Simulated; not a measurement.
# K4H4O4Co2CrGa, r2SCAN: a self-consistent calculation at fixed positions

Program: an electronic-structure code (development build), plane waves with its own PAW datasets. The cell is a stack of two films. It was generated, and needn't be a real material.

## Input

Lengths are in Å, energies in eV and positions fractional. Keys for the starting density, mixing and convergence are left out.

```yaml
crystal:
  lattice:
    - [5.760291, -0.088064, 0.006201]
    - [-0.060526, 3.786566, 0.018473]
    - [0.010311, 0.044692, 9.74063]
  atoms:
    - { symbol: K, position: [0.515181, 0.492419, 0.320428] }
    - { symbol: K, position: [0.311575, 0.025528, 0.606191] }
    - { symbol: K, position: [0.0582, 0.979775, 0.234103] }
    - { symbol: K, position: [0.781496, 0.491018, 0.672904] }
    - { symbol: H, position: [0.995706, 0.400674, 0.435531] }
    - { symbol: H, position: [0.84549, 0.873324, 0.449131] }
    - { symbol: H, position: [0.583796, 0.112153, 0.090345] }
    - { symbol: H, position: [0.71294, 0.570335, 0.066176] }
    - { symbol: O, position: [0.125265, 0.496845, 0.434072] }
    - { symbol: O, position: [0.704783, 0.988317, 0.483776] }
    - { symbol: O, position: [0.426265, 0.996598, 0.118832] }
    - { symbol: O, position: [0.867579, 0.474484, 0.05389] }
    - { symbol: Co, position: [0.548744, 0.724719, 0.875418] }
    - { symbol: Co, position: [0.051917, 0.710644, 0.884531] }
    - { symbol: Cr, position: [0.315341, 0.200138, 0.877075] }
    - { symbol: Ga, position: [0.810124, 0.193106, 0.887206] }
kpoints:
  mp_grid: { grid: [3, 5, 2], shift: [0.0, 0.0, 0.5] }
magnetization:
  spin_polarized: false
scf:
  occupations: { method: fermi_dirac, width: 0.0381 }
  lower_state_search: "off"
hamiltonian:
  pseudopotentials: { kind: paw }
  xc: r2scan
basis:
  ecutwfc: 500
```

## Result

- Free energy: -25939.6547 eV per cell, -1621.2284 eV per atom (its zero depends on the PAW datasets)
- Energy extrapolated to zero smearing: -25939.6390 eV per cell
- Valence electrons: 125
- k-points at the start of the run: 15
- Spin: not polarised

Electrons near each atom are the smooth valence density's integral over a sphere (radii in Å: K 1.40, H 0.66, O 0.95, Co 1.39, Cr 1.40, Ga 1.40). The spheres may overlap, only waves up to 11 Å⁻¹ are summed, and the values aren't ionic charges.

| Atom | Electrons |
|---|---|
| K 1 | 7.90 |
| K 2 | 7.93 |
| K 3 | 7.91 |
| K 4 | 8.15 |
| H 5 | 1.56 |
| H 6 | 1.02 |
| H 7 | 0.93 |
| H 8 | 1.04 |
| O 9 | 6.00 |
| O 10 | 5.82 |
| O 11 | 5.74 |
| O 12 | 5.86 |
| Co 13 | 16.87 |
| Co 14 | 16.80 |
| Cr 15 | 13.32 |
| Ga 16 | 12.67 |

Long-wave Fourier components of the smooth valence density, as its integral over the cell times exp(-iG·r), in electrons:

| h k l | d, Å | Re | Im |
|---|---|---|---|
| 0 0 1 | 9.740 | 28.3 | 26.3 |
| 1 0 0 | 5.758 | -1.07 | 2.43 |
| 1 0 1 | 4.962 | -2.65 | 0.45 |
| 1 0 -1 | 4.952 | 5.05 | 2.83 |
| 0 0 2 | 4.870 | 6.00 | 40.5 |
| 0 1 0 | 3.785 | 1.06 | 6.50 |
| 1 0 2 | 3.723 | 4.27 | 4.69 |
| 1 0 -2 | 3.714 | 1.40 | 3.04 |
| 0 1 1 | 3.539 | -3.66 | 3.83 |
| 0 1 -1 | 3.517 | 5.27 | 6.86 |
| 0 0 3 | 3.247 | -24.7 | 30.1 |
| 1 -1 0 | 3.209 | -5.88 | -9.83 |
| 1 1 0 | 3.119 | -6.72 | -8.34 |
| 1 -1 -1 | 3.054 | -7.33 | -0.51 |

This state isn't known to be the ground state.
